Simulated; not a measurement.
# Rb3BGd, PBEsol: a self-consistent calculation at fixed positions

Program: an electronic-structure code (development build), plane waves with its own PAW datasets. The cell is a known structure type with other elements put in, then strained and with its atoms displaced. It was generated, and needn't be a real material.

## Input

Lengths are in Å, energies in eV and positions fractional. Keys for the starting density, mixing and convergence are left out.

```yaml
crystal:
  lattice:
    - [5.490611, 0.062062, 0.03596]
    - [0.062062, 5.454898, -0.107736]
    - [0.03596, -0.107736, 5.388009]
  atoms:
    - { symbol: Rb, position: [0.000413, 0.486731, 0.497058] }
    - { symbol: Rb, position: [0.497952, 0.001352, 0.501839] }
    - { symbol: Rb, position: [0.503558, 0.500244, 0.991568] }
    - { symbol: B, position: [0.496459, 0.501582, 0.512692] }
    - { symbol: Gd, position: [0.002618, 0.005735, 0.991421] }
kpoints:
  mp_grid: { grid: [4, 4, 4], shift: [0.0, 0.0, 0.0] }
magnetization:
  spin_polarized: false
scf:
  occupations: { method: fermi_dirac }
  lower_state_search: "off"
hamiltonian:
  pseudopotentials: { kind: paw }
  xc: pbesol
basis:
  ecutwfc: 420
```

## Result

- Free energy: -19017.3732 eV per cell, -3803.4746 eV per atom (its zero depends on the PAW datasets)
- Energy extrapolated to zero smearing: -19016.8423 eV per cell
- Valence electrons: 48
- k-points at the start of the run: 36
- Spin: not polarised

Electrons near each atom are the smooth valence density's integral over a sphere (radii in Å: Rb 1.40, B 1.15, Gd 1.40). The spheres may overlap, only waves up to 11 Å⁻¹ are summed, and the values aren't ionic charges.

| Atom | Electrons |
|---|---|
| Rb 1 | 7.56 |
| Rb 2 | 7.56 |
| Rb 3 | 7.57 |
| B 4 | 2.34 |
| Gd 5 | 15.82 |

Long-wave Fourier components of the smooth valence density, as its integral over the cell times exp(-iG·r), in electrons:

| h k l | d, Å | Re | Im |
|---|---|---|---|
| 1 0 0 | 5.489 | 5.43 | -0.25 |
| 0 1 0 | 5.451 | 5.43 | -1.11 |
| 0 0 1 | 5.384 | 5.38 | 1.29 |
| 1 1 0 | 3.913 | 9.17 | -1.23 |
| 0 1 -1 | 3.909 | 9.12 | -0.38 |
| 1 0 1 | 3.871 | 9.12 | 0.12 |
| 1 -1 0 | 3.824 | 9.07 | 0.54 |
| 1 0 -1 | 3.817 | 9.03 | -0.05 |
| 0 1 1 | 3.756 | 8.95 | 0.42 |
| 1 1 -1 | 3.194 | 22.9 | -1.31 |
| 1 -1 1 | 3.175 | 22.8 | 0.77 |
| 1 1 1 | 3.138 | 22.6 | 0.63 |
| 1 -1 -1 | 3.064 | 22.1 | -1.13 |
| 2 0 0 | 2.745 | 21.9 | -0.37 |

This state isn't known to be the ground state.
